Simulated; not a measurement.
# AlCu2Mn, r2SCAN: a self-consistent calculation at fixed positions

Program: an electronic-structure code (development build), plane waves with its own PAW datasets. The cell is strained, with displaced atoms. It was generated, and needn't be a real material.

## Input

Lengths are in Å, energies in eV and positions fractional. Keys for the starting density, mixing and convergence are left out.

```yaml
crystal:
  lattice:
    - [-0.096616, 3.009371, 2.910684]
    - [2.904119, 0.00527, 2.808799]
    - [2.980482, 2.983849, -0.071093]
  atoms:
    - { symbol: Al, position: [0.004535, 0.993589, 0.001783] }
    - { symbol: Cu, position: [0.235971, 0.270669, 0.236814] }
    - { symbol: Cu, position: [0.805517, 0.722496, 0.74797] }
    - { symbol: Mn, position: [0.489058, 0.531185, 0.507121] }
kpoints:
  mp_grid: { grid: [5, 5, 5], shift: [0.0, 0.5, 0.5] }
magnetization:
  spin_polarized: false
scf:
  occupations: { method: fermi_dirac }
  lower_state_search: "off"
hamiltonian:
  pseudopotentials: { kind: paw }
  xc: r2scan
basis:
  ecutwfc: 500
```

## Result

- Free energy: -17705.5011 eV per cell, -4426.3753 eV per atom (its zero depends on the PAW datasets)
- Energy extrapolated to zero smearing: -17705.4005 eV per cell
- Valence electrons: 56
- k-points at the start of the run: 63
- Spin: not polarised

Electrons near each atom are the smooth valence density's integral over a sphere (radii in Å: Al 1.40, Cu 1.40, Mn 1.40). The spheres may overlap, only waves up to 11 Å⁻¹ are summed, and the values aren't ionic charges.

| Atom | Electrons |
|---|---|
| Al 1 | 2.36 |
| Cu 2 | 18.85 |
| Cu 3 | 18.86 |
| Mn 4 | 14.57 |

Long-wave Fourier components of the smooth valence density, as its integral over the cell times exp(-iG·r), in electrons:

| h k l | d, Å | Re | Im |
|---|---|---|---|
| 1 0 0 | 3.503 | -3.77 | -1.70 |
| 0 0 1 | 3.463 | -9.35 | 0.55 |
| 1 1 1 | 3.352 | -13.3 | 2.12 |
| 0 1 0 | 3.344 | -14.7 | 2.12 |
| 1 0 1 | 2.994 | -17.2 | 2.57 |
| 0 1 1 | 2.987 | -18.3 | -4.50 |
| 1 1 0 | 2.892 | -17.9 | 1.83 |
| 1 0 -1 | 2.141 | 31.0 | -3.26 |
| 1 -1 0 | 2.121 | 29.4 | -1.27 |
| 1 1 2 | 2.108 | 31.0 | -2.00 |
| 2 1 1 | 2.091 | 29.5 | -5.03 |
| 0 1 -1 | 2.069 | 30.4 | -1.77 |
| 1 2 1 | 2.019 | 29.6 | -3.61 |
| 1 -1 -1 | 1.831 | -13.4 | -0.69 |

This state isn't known to be the ground state.
